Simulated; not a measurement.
# NiCl2O2H4, a composed functional: a self-consistent calculation at fixed positions

Program: an electronic-structure code (development build), plane waves with its own PAW datasets. The cell is a known structure type with other elements put in, at an estimated volume. It was generated, and needn't be a real material.

## Input

Lengths are in Å, energies in eV and positions fractional. Keys for the starting density, mixing and convergence are left out.

```yaml
crystal:
  lattice:
    - [3.635712, 4.286941, 0.0]
    - [3.635712, -4.286941, 0.0]
    - [0.47557, 0.0, -3.564217]
  atoms:
    - { symbol: Ni, position: [0.0, 0.0, 0.0] }
    - { symbol: Cl, position: [0.2385, 0.2385, 0.4384] }
    - { symbol: Cl, position: [0.7615, 0.7615, 0.5616] }
    - { symbol: O, position: [0.2396, 0.7604, 0.0] }
    - { symbol: O, position: [0.7604, 0.2396, 0.0] }
    - { symbol: H, position: [0.399, 0.781, 0.861] }
    - { symbol: H, position: [0.219, 0.601, 0.139] }
    - { symbol: H, position: [0.601, 0.219, 0.139] }
    - { symbol: H, position: [0.781, 0.399, 0.861] }
kpoints:
  mp_grid: { grid: [3, 3, 5], shift: [0.0, 0.0, 0.0] }
magnetization:
  spin_polarized: false
scf:
  occupations: { method: fermi_dirac }
  lower_state_search: "off"
hamiltonian:
  pseudopotentials: { kind: paw }
  xc:
    exchange: { pbe: { weight: 1.0, kappa: 0.469, mu: 0.1373 } }
    correlation: pbesol
basis:
  ecutwfc: 420
```

## Result

- Free energy: -9118.8699 eV per cell, -1013.2078 eV per atom (its zero depends on the PAW datasets)
- Energy extrapolated to zero smearing: -9118.7611 eV per cell
- Valence electrons: 48
- k-points at the start of the run: 16
- Spin: not polarised

Electrons near each atom are the smooth valence density's integral over a sphere (radii in Å: Ni 1.38, Cl 1.28, O 0.95, H 0.66). The spheres may overlap, only waves up to 11 Å⁻¹ are summed, and the values aren't ionic charges.

| Atom | Electrons |
|---|---|
| Ni 1 | 17.32 |
| Cl 2 | 6.16 |
| Cl 3 | 6.16 |
| O 4 | 5.98 |
| O 5 | 5.98 |
| H 6 | 1.02 |
| H 7 | 1.02 |
| H 8 | 1.02 |
| H 9 | 1.02 |

Long-wave Fourier components of the smooth valence density, as its integral over the cell times exp(-iG·r), in electrons:

| h k l | d, Å | Re | Im |
|---|---|---|---|
| 0 1 0 | 5.517 | 16.9 | 0.00 |
| 1 0 0 | 5.517 | 16.9 | 0.00 |
| 1 -1 0 | 4.287 | 12.9 | 0.00 |
| 1 1 0 | 3.604 | 16.8 | 0.00 |
| 0 0 1 | 3.564 | 17.7 | 0.00 |
| 0 1 1 | 3.142 | 10.3 | 0.00 |
| 1 0 1 | 3.142 | 10.3 | 0.00 |
| 0 1 -1 | 2.865 | 15.7 | 0.00 |
| 1 0 -1 | 2.865 | 15.7 | 0.00 |
| 0 2 0 | 2.759 | -2.14 | 0.00 |
| 2 0 0 | 2.759 | -2.14 | 0.00 |
| 1 -1 1 | 2.741 | -1.90 | 0.00 |
| 1 -1 -1 | 2.741 | -1.90 | 0.00 |
| 1 1 1 | 2.720 | 27.9 | 0.00 |

This state isn't known to be the ground state.
